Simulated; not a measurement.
# SnB2O6MgNi2F4, a composed functional +U: a self-consistent calculation at fixed positions

Program: an electronic-structure code (development build), plane waves with its own PAW datasets. The cell is a stack of two films. It was generated, and needn't be a real material.

## Input

Lengths are in Å, energies in eV and positions fractional. Keys for the starting density, mixing and convergence are left out.

```yaml
crystal:
  lattice:
    - [4.780345, 0.039623, -0.057726]
    - [-0.04764, -5.586919, 0.083564]
    - [-0.079794, -0.096074, 6.639622]
  atoms:
    - { symbol: Sn, position: [0.700092, 0.884334, 0.06478] }
    - { symbol: B, position: [0.70402, 0.356585, 0.315202] }
    - { symbol: B, position: [0.188292, 0.754867, 0.360087] }
    - { symbol: O, position: [0.834537, 0.211478, 0.192869] }
    - { symbol: O, position: [0.829176, 0.392885, 0.505008] }
    - { symbol: O, position: [0.41222, 0.30048, 0.338886] }
    - { symbol: O, position: [0.053595, 0.906538, 0.488293] }
    - { symbol: O, position: [0.066746, 0.733741, 0.178068] }
    - { symbol: O, position: [0.472212, 0.824062, 0.348575] }
    - { symbol: Mg, position: [0.193445, 0.373962, 0.054392] }
    - { symbol: Ni, position: [0.103716, 0.936231, 0.9062], spin: 2.0 }
    - { symbol: Ni, position: [0.595728, 0.441064, 0.900818], spin: -2.0 }
    - { symbol: F, position: [0.3946, 0.457287, 0.632708] }
    - { symbol: F, position: [0.897501, 0.221068, 0.78669] }
    - { symbol: F, position: [0.792091, 0.738486, 0.780935] }
    - { symbol: F, position: [0.298481, 0.958122, 0.628824] }
kpoints:
  mp_grid: { grid: [4, 3, 3], shift: [0.5, 0.5, 0.0] }
magnetization:
  spin_polarized: true
scf:
  occupations: { method: fermi_dirac }
hamiltonian:
  pseudopotentials: { kind: paw }
  xc: { exchange: rpw86, correlation: pbe }
  hubbard:
    projectors: all-electron-ortho-atomic
    sites:
      - { species: Ni, l: d, u_eff: 3.52 }
      - { species: O, l: p, u_eff: 2.05 }
basis:
  ecutwfc: 420
```

## Result

- Free energy: -26739.1414 eV per cell, -1671.1963 eV per atom (its zero depends on the PAW datasets)
- Energy extrapolated to zero smearing: -26739.1099 eV per cell
- Valence electrons: 130
- k-points at the start of the run: 18
- Spin: collinear
- Total spin moment of the cell: about 1.8 μB

Electrons near each atom are the smooth valence density's integral over a sphere (radii in Å: Sn 1.40, B 1.15, O 0.95, Mg 1.40, Ni 1.38, F 0.96). The spheres may overlap, only waves up to 11 Å⁻¹ are summed, and the values aren't ionic charges. The spin moments are the program's own, from other spheres that don't overlap.

| Atom | Electrons | Spin moment, μB |
|---|---|---|
| Sn 1 | 12.50 | 0.01 |
| B 2 | 5.16 | -0.01 |
| B 3 | 5.21 | 0.00 |
| O 4 | 5.94 | 0.01 |
| O 5 | 5.55 | 0.56 |
| O 6 | 5.66 | 0.34 |
| O 7 | 5.69 | 0.00 |
| O 8 | 5.98 | 0.01 |
| O 9 | 5.78 | 0.12 |
| Mg 10 | 9.18 | 0.00 |
| Ni 11 | 17.79 | 0.93 |
| Ni 12 | 17.54 | -0.86 |
| F 13 | 6.58 | 0.18 |
| F 14 | 6.68 | 0.00 |
| F 15 | 6.71 | 0.06 |
| F 16 | 6.63 | 0.01 |

Long-wave Fourier components of the smooth valence density, as its integral over the cell times exp(-iG·r), in electrons:

| h k l | d, Å | Re | Im |
|---|---|---|---|
| 0 0 1 | 6.636 | 25.0 | 10.0 |
| 0 1 0 | 5.585 | 3.44 | 1.72 |
| 1 0 0 | 4.779 | 4.21 | 3.59 |
| 0 1 1 | 4.335 | 2.42 | -0.56 |
| 0 1 -1 | 4.213 | 1.33 | 3.25 |
| 1 0 -1 | 3.922 | 8.28 | 7.25 |
| 1 0 1 | 3.835 | 4.45 | 11.2 |
| 1 -1 0 | 3.660 | 18.9 | -16.0 |
| 1 1 0 | 3.602 | 27.2 | -3.41 |
| 0 0 2 | 3.318 | 8.41 | 13.4 |
| 1 -1 -1 | 3.257 | 1.71 | -15.0 |
| 1 1 1 | 3.167 | 17.2 | 21.8 |
| 1 1 -1 | 3.164 | -8.04 | -9.18 |
| 1 -1 1 | 3.156 | 32.8 | 17.4 |

This state isn't known to be the ground state.
